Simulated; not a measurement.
# VRu, a composed functional: a self-consistent calculation at fixed positions

Program: an electronic-structure code (development build), plane waves with its own PAW datasets. The cell matches entry 1528182 of the Crystallography Open Database, at 0.982 times its volume per atom.

## Input

Lengths are in Å, energies in eV and positions fractional. Keys for the starting density, mixing and convergence are left out.

```yaml
crystal:
  lattice:
    - [2.92643829, 0.0, 0.0]
    - [0.0, 2.92643829, 0.0]
    - [0.0, 0.0, 3.10735262]
  atoms:
    - { symbol: V, position: [0.5, 0.5, 0.5] }
    - { symbol: Ru, position: [0.0, 0.0, 0.0] }
kpoints:
  mp_grid: { grid: [6, 6, 6], shift: [0.5, 0.5, 0.0] }
magnetization:
  spin_polarized: false
scf:
  occupations: { method: methfessel_paxton, width: 0.1519 }
  lower_state_search: "off"
hamiltonian:
  pseudopotentials: { kind: paw }
  xc: { exchange: { b88: 0.29, rpw86: 0.71 }, correlation: vwn5 }
basis:
  ecutwfc: 420
```

## Result

- Free energy: -8917.5014 eV per cell, -4458.7507 eV per atom (its zero depends on the PAW datasets)
- Energy extrapolated to zero smearing: -8917.4995 eV per cell
- Valence electrons: 29
- k-points at the start of the run: 24
- Spin: not polarised

Electrons near each atom are the smooth valence density's integral over a sphere (radii in Å: V 1.40, Ru 1.40). The spheres may overlap, only waves up to 11 Å⁻¹ are summed, and the values aren't ionic charges.

| Atom | Electrons |
|---|---|
| V 1 | 12.62 |
| Ru 2 | 15.47 |

Long-wave Fourier components of the smooth valence density, as its integral over the cell times exp(-iG·r), in electrons:

| h k l | d, Å | Re | Im |
|---|---|---|---|
| 0 0 1 | 3.107 | 1.42 | 0.00 |
| 0 1 0 | 2.926 | 1.25 | 0.00 |
| 1 0 0 | 2.926 | 1.25 | 0.00 |
| 0 1 1 | 2.130 | 12.5 | 0.00 |
| 0 1 -1 | 2.130 | 12.5 | 0.00 |
| 1 0 1 | 2.130 | 12.5 | 0.00 |
| 1 0 -1 | 2.130 | 12.5 | 0.00 |
| 1 1 0 | 2.069 | 12.0 | 0.00 |
| 1 -1 0 | 2.069 | 12.0 | 0.00 |
| 1 1 1 | 1.722 | -0.36 | 0.00 |
| 1 1 -1 | 1.722 | -0.36 | 0.00 |
| 1 -1 1 | 1.722 | -0.36 | 0.00 |
| 1 -1 -1 | 1.722 | -0.36 | 0.00 |
| 0 0 2 | 1.554 | 7.33 | 0.00 |

This state isn't known to be the ground state.
